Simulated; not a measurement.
# Li2Mn2O4, PBE with spin-orbit coupling: a self-consistent calculation at fixed positions

Program: an electronic-structure code (development build), plane waves with its own PAW datasets. The cell matches entry 1514015 of the Crystallography Open Database, at 1.019 times its volume per atom.

## Input

Lengths are in Å, energies in eV and positions fractional. Keys for the starting density, mixing and convergence are left out.

```yaml
crystal:
  lattice:
    - [4.60780805, 0.0, 0.0]
    - [0.0, 5.79057437, 0.0]
    - [0.0, 0.0, 2.82797364]
  atoms:
    - { symbol: Li, position: [0.25, 0.111, 0.25] }
    - { symbol: Li, position: [0.75, 0.889, 0.75] }
    - { symbol: Mn, position: [0.25, 0.6324, 0.25], spin: 4.5, spin_axis: [0.0, 0.0, 1.0] }
    - { symbol: Mn, position: [0.75, 0.3676, 0.75], spin: -4.5, spin_axis: [0.0, 0.0, 1.0] }
    - { symbol: O, position: [0.75, 0.1406, 0.25] }
    - { symbol: O, position: [0.25, 0.8594, 0.75] }
    - { symbol: O, position: [0.75, 0.5993, 0.25] }
    - { symbol: O, position: [0.25, 0.4007, 0.75] }
kpoints:
  mp_grid: { grid: [4, 3, 6], shift: [0.5, 0.5, 0.0] }
magnetization:
  noncollinear: true
  spin_orbit: true
scf:
  occupations: { method: fermi_dirac }
hamiltonian:
  pseudopotentials: { kind: paw_fr }
  xc: pbe
basis:
  ecutwfc: 420
```

## Result

- Free energy: -10481.8760 eV per cell, -1310.2345 eV per atom (its zero depends on the PAW datasets)
- Energy extrapolated to zero smearing: -10481.8679 eV per cell
- Valence electrons: 60
- k-points at the start of the run: 32
- Spin: spinor wavefunctions
- Total spin moment of the cell: about (0.0, 0.0, 0.0) μB

Electrons near each atom are the smooth valence density's integral over a sphere (radii in Å: Li 1.40, Mn 1.40, O 0.95). The spheres may overlap, only waves up to 11 Å⁻¹ are summed, and the values aren't ionic charges. The spin moments are the program's own, under a smooth weight round each atom that overlaps its neighbours', so an atom can show some of a neighbour's spin and they needn't add up to the total.

| Atom | Electrons | Spin moment (x, y, z), μB |
|---|---|---|
| Li 1 | 3.20 | 0.00, 0.00, 0.00 |
| Li 2 | 3.20 | 0.00, 0.00, 0.00 |
| Mn 3 | 15.06 | 0.00, 0.00, 3.32 |
| Mn 4 | 15.06 | 0.00, 0.00, -3.32 |
| O 5 | 5.71 | 0.00, 0.00, -0.40 |
| O 6 | 5.71 | 0.00, 0.00, 0.40 |
| O 7 | 5.71 | 0.00, 0.00, -0.17 |
| O 8 | 5.71 | 0.00, 0.00, 0.17 |

Long-wave Fourier components of the smooth valence density, as its integral over the cell times exp(-iG·r), in electrons:

| h k l | d, Å | Re | Im |
|---|---|---|---|
| 0 1 0 | 5.791 | -15.9 | 0.00 |
| 1 1 0 | 3.606 | 15.9 | 0.00 |
| 1 -1 0 | 3.606 | -15.9 | 0.00 |
| 0 2 0 | 2.895 | -0.14 | 0.00 |
| 0 1 1 | 2.541 | 9.93 | 0.00 |
| 0 1 -1 | 2.541 | -9.93 | 0.00 |
| 1 2 0 | 2.451 | -6.38 | 0.00 |
| 1 -2 0 | 2.451 | 6.38 | 0.00 |
| 1 0 1 | 2.410 | -5.92 | 0.00 |
| 1 0 -1 | 2.410 | 5.92 | 0.00 |
| 2 0 0 | 2.304 | -34.6 | 0.00 |
| 1 1 1 | 2.225 | 7.54 | 0.00 |
| 1 1 -1 | 2.225 | -7.54 | 0.00 |
| 1 -1 1 | 2.225 | 7.54 | 0.00 |

This state isn't known to be the ground state.
